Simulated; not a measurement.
# Cs2NaVCl6, r2SCAN: a self-consistent calculation at fixed positions

Program: an electronic-structure code (development build), plane waves with its own PAW datasets. The cell is strained, with displaced atoms. It was generated, and needn't be a real material.

## Input

Lengths are in Å, energies in eV and positions fractional. Keys for the starting density, mixing and convergence are left out.

```yaml
crystal:
  lattice:
    - [0.008743, 5.193424, 5.211959]
    - [5.159368, 0.023241, 5.197461]
    - [5.190682, 5.21024, -0.008073]
  atoms:
    - { symbol: Cs, position: [0.246596, 0.263912, 0.24681] }
    - { symbol: Cs, position: [0.755165, 0.740324, 0.755112] }
    - { symbol: Na, position: [0.500618, 0.494331, 0.501988] }
    - { symbol: V, position: [0.001506, 0.99867, 0.998121] }
    - { symbol: Cl, position: [0.234716, 0.768466, 0.785894] }
    - { symbol: Cl, position: [0.767065, 0.233585, 0.767792] }
    - { symbol: Cl, position: [0.778487, 0.225931, 0.233087] }
    - { symbol: Cl, position: [0.239223, 0.769176, 0.231374] }
    - { symbol: Cl, position: [0.772921, 0.763152, 0.232105] }
    - { symbol: Cl, position: [0.223666, 0.227716, 0.765229] }
kpoints:
  mp_grid: { grid: [3, 3, 3], shift: [0.0, 0.5, 0.0] }
magnetization:
  spin_polarized: false
scf:
  occupations: { method: fermi_dirac, width: 0.0668 }
  lower_state_search: "off"
hamiltonian:
  pseudopotentials: { kind: paw }
  xc: r2scan
basis:
  ecutwfc: 500
```

## Result

- Free energy: -22297.7063 eV per cell, -2229.7706 eV per atom (its zero depends on the PAW datasets)
- Energy extrapolated to zero smearing: -22297.5908 eV per cell
- Valence electrons: 82
- k-points at the start of the run: 14
- Spin: not polarised

Electrons near each atom are the smooth valence density's integral over a sphere (radii in Å: Cs 1.40, Na 1.40, V 1.40, Cl 1.28). The spheres may overlap, only waves up to 11 Å⁻¹ are summed, and the values aren't ionic charges.

| Atom | Electrons |
|---|---|
| Cs 1 | 6.68 |
| Cs 2 | 6.68 |
| Na 3 | 8.22 |
| V 4 | 12.10 |
| Cl 5 | 6.28 |
| Cl 6 | 6.25 |
| Cl 7 | 6.26 |
| Cl 8 | 6.25 |
| Cl 9 | 6.25 |
| Cl 10 | 6.27 |

Long-wave Fourier components of the smooth valence density, as the integral over the cell of the density times exp(-iG·r), in electrons:

| h k l | d, Å | Re | Im |
|---|---|---|---|
| 0 0 1 | 6.014 | 8.12 | 0.08 |
| 1 1 1 | 6.002 | 8.40 | -0.16 |
| 1 0 0 | 5.988 | 8.07 | -0.12 |
| 0 1 0 | 5.966 | 6.48 | -0.12 |
| 1 1 0 | 5.209 | 18.3 | -0.57 |
| 1 0 1 | 5.190 | 18.0 | -0.69 |
| 0 1 1 | 5.170 | 18.4 | 1.44 |
| 2 1 1 | 3.679 | 16.3 | -1.35 |
| 1 0 -1 | 3.678 | 16.5 | -0.53 |
| 1 1 2 | 3.677 | 16.5 | 1.93 |
| 0 1 -1 | 3.674 | 16.1 | 0.85 |
| 1 2 1 | 3.662 | 16.4 | -0.14 |
| 1 -1 0 | 3.649 | 16.1 | 0.05 |
| 1 1 -1 | 3.143 | 0.81 | -0.48 |

This state isn't known to be the ground state.
